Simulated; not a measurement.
# O6KClAs4, a composed functional: a self-consistent calculation at fixed positions

Program: an electronic-structure code (development build), plane waves with its own PAW datasets. The cell is a known structure type with other elements put in, at an estimated volume, with no exact symmetry. It was generated, and needn't be a real material.

## Input

Lengths are in Å, energies in eV and positions fractional. Keys for the starting density, mixing and convergence are left out.

```yaml
crystal:
  lattice:
    - [5.39377173, -0.0676746, 0.00542775]
    - [-2.75549313, 4.66091275, -0.0158092]
    - [0.00917738, -0.0255662, 9.08998681]
  atoms:
    - { symbol: O, position: [0.525417, 0.057459, 0.323376] }
    - { symbol: O, position: [0.4564, 0.462956, 0.309461] }
    - { symbol: O, position: [0.001837, 0.498235, 0.313203] }
    - { symbol: O, position: [0.012647, 0.468764, 0.686848] }
    - { symbol: O, position: [0.501147, 0.503701, 0.692376] }
    - { symbol: O, position: [0.522512, 0.020622, 0.691855] }
    - { symbol: K, position: [0.987158, 0.005794, 0.515183] }
    - { symbol: Cl, position: [0.970419, 0.983788, 0.989853] }
    - { symbol: As, position: [0.322208, 0.676427, 0.219829] }
    - { symbol: As, position: [0.70038, 0.330196, 0.19271] }
    - { symbol: As, position: [0.367787, 0.656788, 0.788667] }
    - { symbol: As, position: [0.679312, 0.346724, 0.783765] }
kpoints:
  mp_grid: { grid: [4, 4, 2], shift: [0.0, 0.0, 0.0] }
magnetization:
  spin_polarized: false
scf:
  occupations: { method: fermi_dirac }
  lower_state_search: "off"
hamiltonian:
  pseudopotentials: { kind: paw }
  xc: { exchange: { rpw86: 0.8, pbe: 0.2 }, correlation: vwn5 }
basis:
  ecutwfc: 420
```

## Result

- Free energy: -25839.9947 eV per cell, -2153.3329 eV per atom (its zero depends on the PAW datasets)
- Energy extrapolated to zero smearing: -25839.9947 eV per cell
- Valence electrons: 112
- k-points at the start of the run: 20
- Spin: not polarised

Electrons near each atom are the smooth valence density's integral over a sphere (radii in Å: O 0.95, K 1.40, Cl 1.28, As 1.40). The spheres may overlap, only waves up to 11 Å⁻¹ are summed, and the values aren't ionic charges.

| Atom | Electrons |
|---|---|
| O 1 | 5.75 |
| O 2 | 5.66 |
| O 3 | 5.90 |
| O 4 | 5.79 |
| O 5 | 6.01 |
| O 6 | 5.83 |
| K 7 | 7.79 |
| Cl 8 | 6.19 |
| As 9 | 14.91 |
| As 10 | 14.83 |
| As 11 | 15.30 |
| As 12 | 15.32 |

Long-wave Fourier components of the smooth valence density, as its integral over the cell times exp(-iG·r), in electrons:

| h k l | d, Å | Re | Im |
|---|---|---|---|
| 0 0 1 | 9.090 | -1.03 | 1.84 |
| 1 -1 0 | 4.711 | -23.2 | 4.18 |
| 0 1 0 | 4.626 | -23.7 | -4.15 |
| 1 0 0 | 4.609 | -20.9 | 3.85 |
| 0 0 2 | 4.545 | -52.2 | -1.51 |
| 1 -1 1 | 4.190 | -5.20 | 5.53 |
| 1 -1 -1 | 4.175 | -0.99 | -7.98 |
| 0 1 -1 | 4.132 | -2.96 | 2.46 |
| 0 1 1 | 4.113 | -4.42 | 0.36 |
| 1 0 -1 | 4.112 | 0.09 | 6.07 |
| 1 0 1 | 4.109 | -5.79 | -1.02 |
| 1 -1 2 | 3.278 | 31.9 | 0.36 |
| 1 -1 -2 | 3.264 | 34.2 | -5.10 |
| 0 1 -2 | 3.251 | 36.8 | 1.75 |

This state isn't known to be the ground state.
